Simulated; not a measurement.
# Pd3LuB, PBE: a self-consistent calculation at fixed positions

Program: an electronic-structure code (development build), plane waves with its own PAW datasets. The cell is strained, with displaced atoms. It was generated, and needn't be a real material.

## Input

Lengths are in Å, energies in eV and positions fractional. Keys for the starting density, mixing and convergence are left out.

```yaml
crystal:
  lattice:
    - [4.020686, 0.002081, 0.047895]
    - [0.002081, 4.128673, 0.04835]
    - [0.047895, 0.04835, 3.949063]
  atoms:
    - { symbol: Pd, position: [0.004317, 0.496177, 0.489088] }
    - { symbol: Pd, position: [0.490238, 0.99802, 0.494412] }
    - { symbol: Pd, position: [0.501365, 0.496186, 0.001483] }
    - { symbol: Lu, position: [0.013824, 0.012837, 0.005427] }
    - { symbol: B, position: [0.489049, 0.501329, 0.513049] }
kpoints:
  mp_grid: { grid: [5, 4, 5], shift: [0.5, 0.0, 0.5] }
magnetization:
  spin_polarized: false
scf:
  occupations: { method: methfessel_paxton, width: 0.0153 }
  lower_state_search: "off"
hamiltonian:
  pseudopotentials: { kind: paw }
  xc: pbe
basis:
  ecutwfc: 420
```

## Result

- Free energy: -35808.4001 eV per cell, -7161.6800 eV per atom (its zero depends on the PAW datasets)
- Energy extrapolated to zero smearing: -35808.4000 eV per cell
- Valence electrons: 82
- k-points at the start of the run: 51
- Spin: not polarised

Electrons near each atom are the smooth valence density's integral over a sphere (radii in Å: Pd 1.40, Lu 1.40, B 1.15). The spheres may overlap, only waves up to 11 Å⁻¹ are summed, and the values aren't ionic charges.

| Atom | Electrons |
|---|---|
| Pd 1 | 17.90 |
| Pd 2 | 17.83 |
| Pd 3 | 17.95 |
| Lu 4 | 23.09 |
| B 5 | 3.82 |

Long-wave Fourier components of the smooth valence density, as its integral over the cell times exp(-iG·r), in electrons:

| h k l | d, Å | Re | Im |
|---|---|---|---|
| 0 1 0 | 4.128 | 3.84 | -2.11 |
| 1 0 0 | 4.020 | 3.85 | -2.99 |
| 0 0 1 | 3.947 | 3.95 | -2.08 |
| 0 1 1 | 2.888 | 6.62 | -1.72 |
| 1 1 0 | 2.881 | 6.55 | -3.35 |
| 1 -1 0 | 2.879 | 6.77 | -0.34 |
| 1 0 1 | 2.851 | 6.58 | -1.22 |
| 0 1 -1 | 2.819 | 6.68 | -1.28 |
| 1 0 -1 | 2.783 | 6.68 | 0.67 |
| 1 1 1 | 2.365 | 41.0 | -1.24 |
| 1 -1 1 | 2.327 | 40.6 | -0.04 |
| 1 -1 -1 | 2.325 | 40.6 | -0.92 |
| 1 1 -1 | 2.290 | 39.9 | -2.09 |
| 0 2 0 | 2.064 | 36.5 | -1.16 |

This state isn't known to be the ground state.
